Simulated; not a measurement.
# TiSb, PBE: a self-consistent calculation at fixed positions

Program: an electronic-structure code (development build), plane waves with its own PAW datasets. The cell is a known structure type with other elements put in, then strained and with its atoms displaced. It was generated, and needn't be a real material.

## Input

Lengths are in Å, energies in eV and positions fractional. Keys for the starting density, mixing and convergence are left out.

```yaml
crystal:
  lattice:
    - [3.208334, -0.019067, 0.048664]
    - [-0.019067, 3.265952, 0.016334]
    - [0.048664, 0.016334, 3.369241]
  atoms:
    - { symbol: Ti, position: [0.54777, 0.51017, 0.510198] }
    - { symbol: Sb, position: [0.988273, 0.036384, 0.007697] }
kpoints:
  mp_grid: { grid: [6, 6, 5], shift: [0.5, 0.0, 0.0] }
magnetization:
  spin_polarized: false
scf:
  occupations: { method: fermi_dirac }
  lower_state_search: "off"
hamiltonian:
  pseudopotentials: { kind: paw }
  xc: pbe
basis:
  ecutwfc: 420
```

## Result

- Free energy: -8984.3165 eV per cell, -4492.1583 eV per atom (its zero depends on the PAW datasets)
- Energy extrapolated to zero smearing: -8984.2778 eV per cell
- Valence electrons: 27
- k-points at the start of the run: 90
- Spin: not polarised

Electrons near each atom are the smooth valence density's integral over a sphere (radii in Å: Ti 1.40, Sb 1.40). The spheres may overlap, only waves up to 11 Å⁻¹ are summed, and the values aren't ionic charges.

| Atom | Electrons |
|---|---|
| Ti 1 | 11.10 |
| Sb 2 | 13.44 |

Long-wave Fourier components of the smooth valence density, as its integral over the cell times exp(-iG·r), in electrons:

| h k l | d, Å | Re | Im |
|---|---|---|---|
| 0 0 1 | 3.368 | 1.74 | 0.04 |
| 0 1 0 | 3.266 | 1.46 | -1.68 |
| 1 0 0 | 3.207 | 2.00 | 3.02 |
| 1 0 1 | 2.358 | 12.5 | -1.91 |
| 0 1 1 | 2.357 | 12.6 | -2.67 |
| 0 1 -1 | 2.333 | 12.6 | -1.25 |
| 1 -1 0 | 2.302 | 12.1 | 0.71 |
| 1 0 -1 | 2.289 | 12.3 | -0.49 |
| 1 1 0 | 2.275 | 12.0 | -3.05 |
| 1 -1 1 | 1.913 | 1.01 | 2.71 |
| 1 1 1 | 1.910 | 1.27 | 0.76 |
| 1 -1 -1 | 1.888 | 0.70 | 2.61 |
| 1 1 -1 | 1.861 | 1.10 | 0.72 |
| 0 0 2 | 1.684 | 8.37 | -0.93 |

This state isn't known to be the ground state.
